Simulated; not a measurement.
# Dy4Pt4Si4, PBE: a self-consistent calculation at fixed positions

Program: an electronic-structure code (development build), plane waves with its own PAW datasets. The cell is disordered. It was generated, and needn't be a real material.

## Input

Lengths are in Å, energies in eV and positions fractional. Keys for the starting density, mixing and convergence are left out.

```yaml
crystal:
  lattice:
    - [5.748362, 0.342272, 0.403046]
    - [-0.124911, 6.085963, 0.106668]
    - [0.113031, 1.3002, 6.988229]
  atoms:
    - { symbol: Dy, position: [0.454488, 0.480199, 0.464166] }
    - { symbol: Dy, position: [0.249799, 0.711482, 0.966688] }
    - { symbol: Dy, position: [0.882964, 0.440559, 0.730454] }
    - { symbol: Dy, position: [0.244379, 0.96378, 0.517649] }
    - { symbol: Pt, position: [0.002758, 0.038093, 0.167063] }
    - { symbol: Pt, position: [0.786251, 0.421015, 0.141804] }
    - { symbol: Pt, position: [0.378646, 0.259034, 0.15477] }
    - { symbol: Pt, position: [0.308047, 0.190885, 0.827287] }
    - { symbol: Si, position: [0.808417, 0.151789, 0.455094] }
    - { symbol: Si, position: [0.015305, 0.588047, 0.342649] }
    - { symbol: Si, position: [0.621692, 0.868616, 0.226115] }
    - { symbol: Si, position: [0.652342, 0.971246, 0.750368] }
kpoints:
  mp_grid: { grid: [3, 3, 3], shift: [0.5, 0.0, 0.0] }
magnetization:
  spin_polarized: false
scf:
  occupations: { method: fermi_dirac }
  lower_state_search: "off"
hamiltonian:
  pseudopotentials: { kind: paw }
  xc: pbe
basis:
  ecutwfc: 420
```

## Result

- Free energy: -95047.1880 eV per cell, -7920.5990 eV per atom (its zero depends on the PAW datasets)
- Energy extrapolated to zero smearing: -95045.7161 eV per cell
- Valence electrons: 168
- k-points at the start of the run: 14
- Spin: not polarised

Electrons near each atom are the smooth valence density's integral over a sphere (radii in Å: Dy 1.40, Pt 1.40, Si 1.40). The spheres may overlap, only waves up to 11 Å⁻¹ are summed, and the values aren't ionic charges.

| Atom | Electrons |
|---|---|
| Dy 1 | 18.14 |
| Dy 2 | 17.97 |
| Dy 3 | 17.97 |
| Dy 4 | 18.06 |
| Pt 5 | 17.22 |
| Pt 6 | 17.18 |
| Pt 7 | 17.17 |
| Pt 8 | 17.15 |
| Si 9 | 3.64 |
| Si 10 | 3.42 |
| Si 11 | 3.24 |
| Si 12 | 3.34 |

Long-wave Fourier components of the smooth valence density, as its integral over the cell times exp(-iG·r), in electrons:

| h k l | d, Å | Re | Im |
|---|---|---|---|
| 0 0 1 | 6.938 | 10.7 | -9.79 |
| 0 1 0 | 5.964 | -10.3 | -27.5 |
| 1 0 0 | 5.745 | -0.71 | -31.5 |
| 0 1 1 | 5.040 | -5.71 | -9.98 |
| 1 0 1 | 4.633 | 19.5 | 0.86 |
| 1 0 -1 | 4.243 | 3.75 | -3.90 |
| 1 1 0 | 4.183 | 17.1 | -22.0 |
| 0 1 -1 | 4.138 | 3.65 | 0.62 |
| 1 -1 0 | 4.094 | 3.68 | -35.1 |
| 1 1 1 | 3.955 | 4.82 | -15.1 |
| 1 -1 -1 | 3.642 | -12.4 | 23.9 |
| 0 0 2 | 3.469 | 2.96 | -16.8 |
| 1 -1 1 | 3.420 | -9.03 | -19.9 |
| 1 1 -1 | 3.298 | -14.8 | 29.3 |

This state isn't known to be the ground state.
